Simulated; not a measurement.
# H4Cl4O6B2, PBE: a self-consistent calculation at fixed positions

Program: an electronic-structure code (development build), plane waves with its own PAW datasets. The cell is a known structure type with other elements put in, then strained and with its atoms displaced. It was generated, and needn't be a real material.

## Input

Lengths are in Å, energies in eV and positions fractional. Keys for the starting density, mixing and convergence are left out.

```yaml
crystal:
  lattice:
    - [9.230243, -0.010177, 0.022929]
    - [-0.004289, 3.894163, 0.008241]
    - [0.017174, 0.014645, 6.878751]
  atoms:
    - { symbol: H, position: [0.112498, 0.204026, 0.030882] }
    - { symbol: H, position: [0.380648, 0.776175, 0.533492] }
    - { symbol: H, position: [0.881824, 0.20944, 0.037031] }
    - { symbol: H, position: [0.616459, 0.791527, 0.531058] }
    - { symbol: Cl, position: [0.246916, 0.222447, 0.201653] }
    - { symbol: Cl, position: [0.253162, 0.759511, 0.698884] }
    - { symbol: Cl, position: [0.749833, 0.228424, 0.192532] }
    - { symbol: Cl, position: [0.747547, 0.754121, 0.688439] }
    - { symbol: O, position: [0.000782, 0.75709, 0.207163] }
    - { symbol: O, position: [0.501442, 0.252403, 0.707928] }
    - { symbol: O, position: [0.001898, 0.264068, 0.489295] }
    - { symbol: O, position: [0.500845, 0.73851, 0.98776] }
    - { symbol: O, position: [0.002781, 0.248844, 0.915331] }
    - { symbol: O, position: [0.504745, 0.724321, 0.41516] }
    - { symbol: B, position: [0.000505, 0.324027, 0.248512] }
    - { symbol: B, position: [0.500186, 0.682138, 0.747945] }
kpoints:
  mp_grid: { grid: [2, 5, 3], shift: [0.5, 0.0, 0.5] }
magnetization:
  spin_polarized: false
scf:
  occupations: { method: fermi_dirac, width: 0.0147 }
  lower_state_search: "off"
hamiltonian:
  pseudopotentials: { kind: paw }
  xc: pbe
basis:
  ecutwfc: 420
```

## Result

- Free energy: -8077.3730 eV per cell, -504.8358 eV per atom (its zero depends on the PAW datasets)
- Energy extrapolated to zero smearing: -8077.3626 eV per cell
- Valence electrons: 74
- k-points at the start of the run: 15
- Spin: not polarised

Electrons near each atom are the smooth valence density's integral over a sphere (radii in Å: H 0.66, Cl 1.28, O 0.95, B 1.15). The spheres may overlap, only waves up to 11 Å⁻¹ are summed, and the values aren't ionic charges.

| Atom | Electrons |
|---|---|
| H 1 | 0.61 |
| H 2 | 0.57 |
| H 3 | 0.58 |
| H 4 | 0.61 |
| Cl 5 | 6.04 |
| Cl 6 | 6.07 |
| Cl 7 | 6.07 |
| Cl 8 | 6.07 |
| O 9 | 5.33 |
| O 10 | 5.34 |
| O 11 | 5.28 |
| O 12 | 5.29 |
| O 13 | 5.40 |
| O 14 | 5.38 |
| B 15 | 2.51 |
| B 16 | 2.55 |

Long-wave Fourier components of the smooth valence density, as its integral over the cell times exp(-iG·r), in electrons:

| h k l | d, Å | Re | Im |
|---|---|---|---|
| 1 0 0 | 9.230 | -0.09 | 0.07 |
| 0 0 1 | 6.879 | -0.23 | -0.05 |
| 1 0 1 | 5.529 | 3.89 | -10.9 |
| 1 0 -1 | 5.502 | 3.70 | 10.5 |
| 2 0 0 | 4.615 | 14.9 | -0.99 |
| 0 1 0 | 3.894 | -0.42 | 0.08 |
| 2 0 1 | 3.841 | 0.02 | 0.25 |
| 2 0 -1 | 3.824 | 0.48 | 0.01 |
| 1 -1 0 | 3.591 | 1.25 | 13.8 |
| 1 1 0 | 3.585 | 0.84 | -14.3 |
| 0 0 2 | 3.439 | -7.21 | -6.46 |
| 0 1 1 | 3.395 | -3.40 | -4.49 |
| 0 1 -1 | 3.383 | 5.70 | -3.15 |
| 1 0 2 | 3.228 | 0.79 | 0.49 |

This state isn't known to be the ground state.
